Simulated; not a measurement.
# Al2As2, a composed functional: a self-consistent calculation at fixed positions

Program: an electronic-structure code (development build), plane waves with its own PAW datasets. The cell is a crystal's, with a point defect. It was generated, and needn't be a real material.

## Input

Lengths are in Å, energies in eV and positions fractional. Keys for the starting density, mixing and convergence are left out.

```yaml
crystal:
  lattice:
    - [-2.960306, 5.25752, 2.784452]
    - [2.867112, -0.058237, 2.807732]
    - [2.893892, 2.638061, -0.085017]
  atoms:
    - { symbol: Al, position: [0.951285, 0.959624, 0.045603] }
    - { symbol: As, position: [0.519726, 0.496019, 0.964166] }
    - { symbol: As, position: [0.135135, 0.382277, 0.257652] }
    - { symbol: Al, position: [0.615019, 0.822604, 0.33653] }
kpoints:
  mp_grid: { grid: [3, 5, 6], shift: [0.5, 0.0, 0.5] }
magnetization:
  spin_polarized: false
scf:
  occupations: { method: fermi_dirac, width: 0.0244 }
  lower_state_search: "off"
hamiltonian:
  pseudopotentials: { kind: paw }
  xc: { exchange: slater, correlation: pbe }
basis:
  ecutwfc: 420
```

## Result

- Free energy: -10471.5807 eV per cell, -2617.8952 eV per atom (its zero depends on the PAW datasets)
- Energy extrapolated to zero smearing: -10471.5793 eV per cell
- Valence electrons: 36
- k-points at the start of the run: 45
- Spin: not polarised

Electrons near each atom are the smooth valence density's integral over a sphere (radii in Å: Al 1.40, As 1.40). The spheres may overlap, only waves up to 11 Å⁻¹ are summed, and the values aren't ionic charges.

| Atom | Electrons |
|---|---|
| Al 1 | 2.20 |
| As 2 | 14.33 |
| As 3 | 14.04 |
| Al 4 | 2.68 |

Long-wave Fourier components of the smooth valence density, as its integral over the cell times exp(-iG·r), in electrons:

| h k l | d, Å | Re | Im |
|---|---|---|---|
| 1 0 0 | 6.436 | -4.00 | -6.49 |
| 0 1 0 | 3.425 | -17.8 | -6.64 |
| 0 1 1 | 3.419 | -16.2 | 4.94 |
| 0 0 1 | 3.281 | 10.1 | -9.00 |
| 1 0 1 | 3.267 | -17.4 | -7.49 |
| 1 -1 0 | 3.244 | 11.5 | 9.63 |
| 2 0 0 | 3.218 | 9.39 | -13.4 |
| 1 1 1 | 3.151 | 12.6 | 12.3 |
| 1 -1 -1 | 2.903 | -0.73 | -3.82 |
| 1 1 0 | 2.842 | -0.07 | 0.17 |
| 1 0 -1 | 2.669 | -2.07 | 9.63 |
| 2 0 1 | 2.647 | 0.20 | 1.63 |
| 2 -1 0 | 2.556 | -1.98 | 8.27 |
| 2 1 1 | 2.468 | -1.52 | 4.69 |

This state isn't known to be the ground state.
